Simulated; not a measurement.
# TlAs2F6Bi, r2SCAN with spin-orbit coupling: a self-consistent calculation at fixed positions

Program: an electronic-structure code (development build), plane waves with its own PAW datasets. The cell is a known structure type with other elements put in, at an estimated volume. It was generated, and needn't be a real material.

## Input

Lengths are in Å, energies in eV and positions fractional. Keys for the starting density, mixing and convergence are left out.

```yaml
crystal:
  lattice:
    - [0.0, 4.466718, 4.466718]
    - [4.466718, 0.0, 4.466718]
    - [4.466718, 4.466718, 0.0]
  atoms:
    - { symbol: Tl, position: [0.5, 0.5, 0.5] }
    - { symbol: As, position: [0.25, 0.25, 0.25] }
    - { symbol: As, position: [0.75, 0.75, 0.75] }
    - { symbol: F, position: [0.77, 0.23, 0.23] }
    - { symbol: F, position: [0.23, 0.77, 0.23] }
    - { symbol: F, position: [0.23, 0.77, 0.77] }
    - { symbol: F, position: [0.77, 0.23, 0.77] }
    - { symbol: F, position: [0.23, 0.23, 0.77] }
    - { symbol: F, position: [0.77, 0.77, 0.23] }
    - { symbol: Bi, position: [0.0, 0.0, 0.0] }
kpoints:
  mp_grid: { grid: [4, 4, 4], shift: [0.0, 0.0, 0.0] }
magnetization:
  noncollinear: true
  spin_orbit: true
scf:
  occupations: { method: fermi_dirac }
hamiltonian:
  pseudopotentials: { kind: paw_fr }
  xc: r2scan
basis:
  ecutwfc: 500
```

## Result

- Free energy: -38375.1666 eV per cell, -3837.5167 eV per atom (its zero depends on the PAW datasets)
- Energy extrapolated to zero smearing: -38374.9592 eV per cell
- Valence electrons: 100
- k-points at the start of the run: 8
- Spin: spinor wavefunctions, with every site's spin moment under 0.01 μB

Electrons near each atom are the smooth valence density's integral over a sphere (radii in Å: Tl 1.40, As 1.40, F 0.96, Bi 1.40). The spheres may overlap, only waves up to 11 Å⁻¹ are summed, and the values aren't ionic charges.

| Atom | Electrons |
|---|---|
| Tl 1 | 11.09 |
| As 2 | 13.37 |
| As 3 | 13.37 |
| F 4 | 6.73 |
| F 5 | 6.73 |
| F 6 | 6.73 |
| F 7 | 6.73 |
| F 8 | 6.73 |
| F 9 | 6.73 |
| Bi 10 | 13.16 |

Long-wave Fourier components of the smooth valence density, as its integral over the cell times exp(-iG·r), in electrons:

| h k l | d, Å | Re | Im |
|---|---|---|---|
| 0 0 1 | 5.158 | 6.21 | 0.00 |
| 0 1 0 | 5.158 | 6.21 | 0.00 |
| 1 0 0 | 5.158 | 6.21 | 0.00 |
| 1 1 1 | 5.158 | 6.21 | 0.00 |
| 0 1 1 | 4.467 | 8.84 | 0.00 |
| 1 0 1 | 4.467 | 8.84 | 0.00 |
| 1 1 0 | 4.467 | 8.84 | 0.00 |
| 0 1 -1 | 3.158 | 25.4 | 0.00 |
| 1 0 -1 | 3.158 | 25.4 | 0.00 |
| 1 1 2 | 3.158 | 25.4 | 0.00 |
| 1 -1 0 | 3.158 | 25.4 | 0.00 |
| 1 2 1 | 3.158 | 25.4 | 0.00 |
| 2 1 1 | 3.158 | 25.4 | 0.00 |
| 0 1 2 | 2.693 | -0.38 | 0.00 |

A later search on this cell and these settings reached a lower state, so the state above isn't the ground state.
